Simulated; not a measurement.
# Os2O6Ba2, r2SCAN +U: a self-consistent calculation at fixed positions

Program: an electronic-structure code (development build), plane waves with its own PAW datasets. The cell is a known structure type with other elements put in, at an estimated volume. It was generated, and needn't be a real material.

## Input

Lengths are in Å, energies in eV and positions fractional. Keys for the starting density, mixing and convergence are left out.

```yaml
crystal:
  lattice:
    - [0.0, 3.93838237, 3.93838237]
    - [3.93838237, 0.0, 3.93838237]
    - [3.93838237, 3.93838237, 0.0]
  atoms:
    - { symbol: Os, position: [0.0, 0.0, 0.0], spin: 4.0 }
    - { symbol: Os, position: [0.5, 0.5, 0.5], spin: -4.0 }
    - { symbol: O, position: [0.75, 0.25, 0.25] }
    - { symbol: O, position: [0.25, 0.75, 0.75] }
    - { symbol: O, position: [0.25, 0.75, 0.25] }
    - { symbol: O, position: [0.75, 0.25, 0.75] }
    - { symbol: O, position: [0.25, 0.25, 0.75] }
    - { symbol: O, position: [0.75, 0.75, 0.25] }
    - { symbol: Ba, position: [0.25, 0.25, 0.25] }
    - { symbol: Ba, position: [0.75, 0.75, 0.75] }
kpoints:
  mp_grid: { grid: [4, 4, 4], shift: [0.0, 0.0, 0.0] }
magnetization:
  spin_polarized: true
scf:
  occupations: { method: fermi_dirac }
hamiltonian:
  pseudopotentials: { kind: paw }
  xc: r2scan
  hubbard:
    projectors: all-electron-ortho-atomic
    sites: [{ species: Os, l: d, u_eff: 3.43 }]
basis:
  ecutwfc: 500
```

## Result

- Free energy: -38132.9889 eV per cell, -3813.2989 eV per atom (its zero depends on the PAW datasets)
- Energy extrapolated to zero smearing: -38132.9847 eV per cell
- Valence electrons: 88
- k-points at the start of the run: 36 (the crystal's symmetry wasn't imposed)
- Spin: collinear
- Total spin moment of the cell: about 0.0 μB

Electrons near each atom are the smooth valence density's integral over a sphere (radii in Å: Os 1.40, O 0.95, Ba 1.40). The spheres may overlap, only waves up to 11 Å⁻¹ are summed, and the values aren't ionic charges. The spin moments are the program's own, from other spheres that don't overlap.

| Atom | Electrons | Spin moment, μB |
|---|---|---|
| Os 1 | 15.53 | 0.84 |
| Os 2 | 15.53 | -0.84 |
| O 3 | 5.85 | -0.07 |
| O 4 | 5.85 | -0.07 |
| O 5 | 5.85 | 0.03 |
| O 6 | 5.85 | 0.03 |
| O 7 | 5.85 | 0.03 |
| O 8 | 5.85 | 0.03 |
| Ba 9 | 7.47 | 0.00 |
| Ba 10 | 7.47 | 0.00 |

Long-wave Fourier components of the smooth valence density, as its integral over the cell times exp(-iG·r), in electrons:

| h k l | d, Å | Re | Im |
|---|---|---|---|
| 0 0 1 | 4.548 | 0.02 | 0.00 |
| 0 1 1 | 3.938 | 22.1 | 0.00 |
| 1 0 1 | 3.938 | 22.0 | 0.00 |
| 1 1 0 | 3.938 | 22.0 | 0.00 |
| 1 2 1 | 2.785 | 13.8 | 0.00 |
| 2 1 1 | 2.785 | 13.7 | 0.00 |
| 0 1 -1 | 2.785 | 13.9 | 0.00 |
| 1 0 -1 | 2.785 | 13.8 | 0.00 |
| 1 1 2 | 2.785 | 13.8 | 0.00 |
| 1 -1 0 | 2.785 | 13.8 | 0.00 |
| 0 1 2 | 2.375 | -0.05 | 0.00 |
| 0 2 1 | 2.375 | -0.12 | 0.00 |
| 1 0 2 | 2.375 | 0.12 | 0.00 |
| 1 1 -1 | 2.375 | 0.12 | 0.00 |

This state isn't known to be the ground state.
